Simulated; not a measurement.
# Zr2Ge2Te8Se, PBE: a self-consistent calculation at fixed positions

Program: an electronic-structure code (development build), plane waves with its own PAW datasets. The cell is a crystal's, with a point defect. It was generated, and needn't be a real material.

## Input

Lengths are in Å, energies in eV and positions fractional. Keys for the starting density, mixing and convergence are left out.

```yaml
crystal:
  lattice:
    - [4.18568, -0.014756, 0.017742]
    - [2.122374, -8.289817, 0.045566]
    - [-0.049024, 0.050659, -11.130987]
  atoms:
    - { symbol: Zr, position: [0.35573, 0.31182, 0.226967] }
    - { symbol: Zr, position: [0.650209, 0.692723, 0.738333] }
    - { symbol: Ge, position: [0.209627, 0.55605, 0.023987] }
    - { symbol: Ge, position: [0.771723, 0.464362, 0.525481] }
    - { symbol: Te, position: [0.965867, 0.034248, 0.270541] }
    - { symbol: Te, position: [0.018302, 0.958868, 0.755187] }
    - { symbol: Te, position: [0.885955, 0.205123, 0.043076] }
    - { symbol: Te, position: [0.099937, 0.807495, 0.541792] }
    - { symbol: Te, position: [0.738342, 0.555489, 0.301553] }
    - { symbol: Te, position: [0.281383, 0.442703, 0.804675] }
    - { symbol: Te, position: [0.371111, 0.229836, 0.511258] }
    - { symbol: Te, position: [0.63692, 0.759169, 0.009096] }
    - { symbol: Se, position: [0.435201, 0.068128, 0.907304] }
kpoints:
  mp_grid: { grid: [5, 2, 2], shift: [0.0, 0.5, 0.5] }
magnetization:
  spin_polarized: false
scf:
  occupations: { method: fermi_dirac }
  lower_state_search: "off"
hamiltonian:
  pseudopotentials: { kind: paw }
  xc: pbe
total_charge: -2
basis:
  ecutwfc: 420
```

## Result

- Free energy: -78249.9388 eV per cell, -6019.2261 eV per atom (its zero depends on the PAW datasets)
- Energy extrapolated to zero smearing: -78249.8189 eV per cell
- Valence electrons: 198
- k-points at the start of the run: 10
- Spin: not polarised

Electrons near each atom are the smooth valence density's integral over a sphere (radii in Å: Zr 1.40, Ge 1.40, Te 1.40, Se 1.40). The spheres may overlap, only waves up to 11 Å⁻¹ are summed, and the values aren't ionic charges.

| Atom | Electrons |
|---|---|
| Zr 1 | 9.93 |
| Zr 2 | 9.95 |
| Ge 3 | 12.94 |
| Ge 4 | 12.78 |
| Te 5 | 14.10 |
| Te 6 | 14.22 |
| Te 7 | 14.16 |
| Te 8 | 14.16 |
| Te 9 | 14.23 |
| Te 10 | 14.22 |
| Te 11 | 14.10 |
| Te 12 | 14.21 |
| Se 13 | 15.12 |

Long-wave Fourier components of the smooth valence density, as its integral over the cell times exp(-iG·r), in electrons:

| h k l | d, Å | Re | Im |
|---|---|---|---|
| 0 0 1 | 11.130 | 12.5 | 8.81 |
| 0 1 0 | 8.282 | -6.32 | -4.38 |
| 0 1 -1 | 6.673 | 24.5 | -8.20 |
| 0 1 1 | 6.616 | -9.11 | 7.28 |
| 0 0 2 | 5.565 | 12.7 | 5.19 |
| 0 1 -2 | 4.638 | -11.1 | -6.34 |
| 0 1 2 | 4.600 | -2.26 | 2.72 |
| 0 2 0 | 4.141 | 12.4 | -10.8 |
| 1 1 0 | 4.065 | 0.04 | 2.44 |
| 1 0 0 | 4.051 | 5.44 | -2.15 |
| 0 2 -1 | 3.893 | 16.8 | -25.7 |
| 0 2 1 | 3.870 | -11.0 | -17.5 |
| 1 1 -1 | 3.831 | -0.48 | 11.3 |
| 1 0 -1 | 3.814 | -27.4 | 3.37 |

This state isn't known to be the ground state.
